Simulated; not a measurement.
# Cu2TmGe2, r2SCAN +U: a self-consistent calculation at fixed positions

Program: an electronic-structure code (development build), plane waves with its own PAW datasets. The cell is strained, with displaced atoms. It was generated, and needn't be a real material.

## Input

Lengths are in Å, energies in eV and positions fractional. Keys for the starting density, mixing and convergence are left out.

```yaml
crystal:
  lattice:
    - [-0.016694, 3.993531, -0.048856]
    - [4.08282, -0.016694, -0.099402]
    - [2.161669, 2.051628, -5.328441]
  atoms:
    - { symbol: Cu, position: [0.386011, 0.382513, 0.238412], spin: 1.0 }
    - { symbol: Cu, position: [0.631499, 0.604068, 0.762685], spin: 1.0 }
    - { symbol: Tm, position: [0.987798, 0.002133, 0.003023], spin: 2.0 }
    - { symbol: Ge, position: [0.735272, 0.236517, 0.50042] }
    - { symbol: Ge, position: [0.245272, 0.754571, 0.499802] }
kpoints:
  mp_grid: { grid: [5, 5, 4], shift: [0.0, 0.0, 0.5] }
magnetization:
  spin_polarized: true
scf:
  occupations: { method: fermi_dirac }
hamiltonian:
  pseudopotentials: { kind: paw }
  xc: r2scan
  hubbard:
    projectors: all-electron-ortho-atomic
    sites:
      - { species: Cu, l: d, u_eff: 2.11 }
      - { species: Tm, l: f, u_eff: 4.23 }
basis:
  ecutwfc: 500
```

## Result

- Free energy: -34791.5262 eV per cell, -6958.3052 eV per atom (its zero depends on the PAW datasets)
- Energy extrapolated to zero smearing: -34791.4759 eV per cell
- Valence electrons: 89
- k-points at the start of the run: 50
- Spin: collinear
- Total spin moment of the cell: about 1.8 μB

Electrons near each atom are the smooth valence density's integral over a sphere (radii in Å: Cu 1.40, Tm 1.40, Ge 1.40). The spheres may overlap, only waves up to 11 Å⁻¹ are summed, and the values aren't ionic charges. The spin moments are the program's own, from other spheres that don't overlap.

| Atom | Electrons | Spin moment, μB |
|---|---|---|
| Cu 1 | 18.88 | 0.00 |
| Cu 2 | 18.87 | 0.00 |
| Tm 3 | 20.61 | 1.77 |
| Ge 4 | 13.08 | 0.00 |
| Ge 5 | 13.08 | 0.00 |

Long-wave Fourier components of the smooth valence density, as the integral over the cell of the density times exp(-iG·r), in electrons:

| h k l | d, Å | Re | Im |
|---|---|---|---|
| 0 0 1 | 5.248 | -1.90 | -0.37 |
| 0 1 1 | 3.866 | -5.98 | -1.48 |
| 1 0 1 | 3.763 | -5.82 | 2.46 |
| 0 1 0 | 3.741 | -5.80 | -1.24 |
| 1 0 0 | 3.702 | -6.14 | 2.55 |
| 1 -1 0 | 2.866 | 24.6 | -2.04 |
| 1 1 1 | 2.840 | 24.8 | -1.46 |
| 0 1 2 | 2.722 | 34.1 | -0.08 |
| 1 0 2 | 2.664 | 30.6 | -0.51 |
| 0 0 2 | 2.624 | 5.10 | -0.39 |
| 1 0 -1 | 2.600 | 32.2 | 0.49 |
| 0 1 -1 | 2.594 | 28.9 | 0.77 |
| 1 1 2 | 2.554 | 32.8 | 1.86 |
| 1 -1 -1 | 2.534 | 31.3 | 2.11 |

This state isn't known to be the ground state. An open f shell has many self-consistent states, and a run often ends in a higher one.
